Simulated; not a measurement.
# KCdN3O6, r2SCAN: a self-consistent calculation at fixed positions

Program: an electronic-structure code (development build), plane waves with its own PAW datasets. The cell is disordered. It was generated, and needn't be a real material.

## Input

Lengths are in Å, energies in eV and positions fractional. Keys for the starting density, mixing and convergence are left out.

```yaml
crystal:
  lattice:
    - [5.290983, -0.420358, 0.79277]
    - [0.14117, 5.695021, -0.02908]
    - [-0.583315, -1.565714, 5.438488]
  atoms:
    - { symbol: K, position: [0.469216, 0.758479, 0.762047] }
    - { symbol: Cd, position: [0.375268, 0.144816, 0.37619] }
    - { symbol: "N", position: [0.981128, 0.670685, 0.495117] }
    - { symbol: "N", position: [0.981624, 0.026022, 0.804242] }
    - { symbol: "N", position: [0.054454, 0.369327, 0.192845] }
    - { symbol: O, position: [0.051844, 0.777098, 0.18039] }
    - { symbol: O, position: [0.069644, 0.356793, 0.734857] }
    - { symbol: O, position: [0.355915, 0.296204, 0.945713] }
    - { symbol: O, position: [0.359182, 0.608208, 0.225544] }
    - { symbol: O, position: [0.684068, 0.450905, 0.236118] }
    - { symbol: O, position: [0.823603, 0.035205, 0.147494] }
kpoints:
  mp_grid: { grid: [4, 4, 4], shift: [0.0, 0.0, 0.0] }
magnetization:
  spin_polarized: false
scf:
  occupations: { method: fermi_dirac, width: 0.0713 }
  lower_state_search: "off"
hamiltonian:
  pseudopotentials: { kind: paw }
  xc: r2scan
basis:
  ecutwfc: 500
```

## Result

- Free energy: -14339.5787 eV per cell, -1303.5981 eV per atom (its zero depends on the PAW datasets)
- Energy extrapolated to zero smearing: -14339.5125 eV per cell
- Valence electrons: 80
- k-points at the start of the run: 36
- Spin: not polarised

Electrons near each atom are the smooth valence density's integral over a sphere (radii in Å: K 1.40, Cd 1.40, N 1.02, O 0.95). The spheres may overlap, only waves up to 11 Å⁻¹ are summed, and the values aren't ionic charges.

| Atom | Electrons |
|---|---|
| K 1 | 7.81 |
| Cd 2 | 18.28 |
| N 3 | 4.10 |
| N 4 | 4.08 |
| N 5 | 4.08 |
| O 6 | 5.20 |
| O 7 | 5.22 |
| O 8 | 5.22 |
| O 9 | 5.26 |
| O 10 | 5.22 |
| O 11 | 5.24 |

Long-wave Fourier components of the smooth valence density, as its integral over the cell times exp(-iG·r), in electrons:

| h k l | d, Å | Re | Im |
|---|---|---|---|
| 0 1 0 | 5.461 | 2.02 | -10.0 |
| 0 0 1 | 5.451 | -1.53 | -17.8 |
| 1 0 0 | 5.352 | -3.00 | -16.5 |
| 0 1 -1 | 4.547 | 3.07 | 2.36 |
| 1 0 1 | 3.915 | 3.56 | 9.69 |
| 1 -1 0 | 3.899 | 5.59 | -5.40 |
| 1 1 0 | 3.750 | -9.65 | 4.24 |
| 1 0 -1 | 3.730 | 6.91 | 0.87 |
| 1 -1 1 | 3.597 | -13.4 | 16.0 |
| 0 1 1 | 3.410 | -8.53 | 2.10 |
| 1 1 -1 | 3.347 | 3.51 | 2.25 |
| 1 1 1 | 2.884 | 21.5 | 2.14 |
| 1 -1 -1 | 2.868 | 20.4 | 11.4 |
| 0 2 -1 | 2.772 | 14.5 | 17.9 |

This state isn't known to be the ground state.
